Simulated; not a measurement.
# Co4Sc2, r2SCAN: a self-consistent calculation at fixed positions

Program: an electronic-structure code (development build), plane waves with its own PAW datasets. The cell is a known structure type with other elements put in, at an estimated volume. It was generated, and needn't be a real material.

## Input

Lengths are in Å, energies in eV and positions fractional. Keys for the starting density, mixing and convergence are left out.

```yaml
crystal:
  lattice:
    - [0.0, 3.473043, 3.473043]
    - [3.473043, 0.0, 3.473043]
    - [3.473043, 3.473043, 0.0]
  atoms:
    - { symbol: Co, position: [0.625, 0.625, 0.625] }
    - { symbol: Co, position: [0.125, 0.625, 0.625] }
    - { symbol: Co, position: [0.625, 0.625, 0.125] }
    - { symbol: Co, position: [0.625, 0.125, 0.625] }
    - { symbol: Sc, position: [0.0, 0.0, 0.0] }
    - { symbol: Sc, position: [0.25, 0.25, 0.25] }
kpoints:
  mp_grid: { grid: [5, 5, 5], shift: [0.0, 0.0, 0.0] }
magnetization:
  spin_polarized: false
scf:
  occupations: { method: methfessel_paxton, width: 0.2567 }
  lower_state_search: "off"
hamiltonian:
  pseudopotentials: { kind: paw }
  xc: r2scan
basis:
  ecutwfc: 500
```

## Result

- Free energy: -24807.9700 eV per cell, -4134.6617 eV per atom (its zero depends on the PAW datasets)
- Energy extrapolated to zero smearing: -24807.9775 eV per cell
- Valence electrons: 90
- k-points at the start of the run: 10
- Spin: not polarised

Electrons near each atom are the smooth valence density's integral over a sphere (radii in Å: Co 1.39, Sc 1.40). The spheres may overlap, only waves up to 11 Å⁻¹ are summed, and the values aren't ionic charges.

| Atom | Electrons |
|---|---|
| Co 1 | 17.01 |
| Co 2 | 17.01 |
| Co 3 | 17.01 |
| Co 4 | 17.01 |
| Sc 5 | 9.49 |
| Sc 6 | 9.49 |

Long-wave Fourier components of the smooth valence density, as its integral over the cell times exp(-iG·r), in electrons:

| h k l | d, Å | Re | Im |
|---|---|---|---|
| 0 0 1 | 4.010 | -12.4 | 12.4 |
| 0 1 0 | 4.010 | -12.4 | 12.4 |
| 1 0 0 | 4.010 | -12.4 | 12.4 |
| 1 1 1 | 4.010 | -12.4 | -12.4 |
| 0 1 -1 | 2.456 | 10.3 | 0.00 |
| 1 0 -1 | 2.456 | 10.3 | 0.00 |
| 1 1 2 | 2.456 | 10.3 | 0.00 |
| 1 2 1 | 2.456 | 10.3 | 0.00 |
| 1 -1 0 | 2.456 | 10.3 | 0.00 |
| 2 1 1 | 2.456 | 10.3 | 0.00 |
| 0 1 2 | 2.094 | 18.4 | 18.4 |
| 0 2 1 | 2.094 | 18.4 | 18.4 |
| 1 0 2 | 2.094 | 18.4 | 18.4 |
| 1 1 -1 | 2.094 | 18.4 | -18.4 |

This state isn't known to be the ground state.
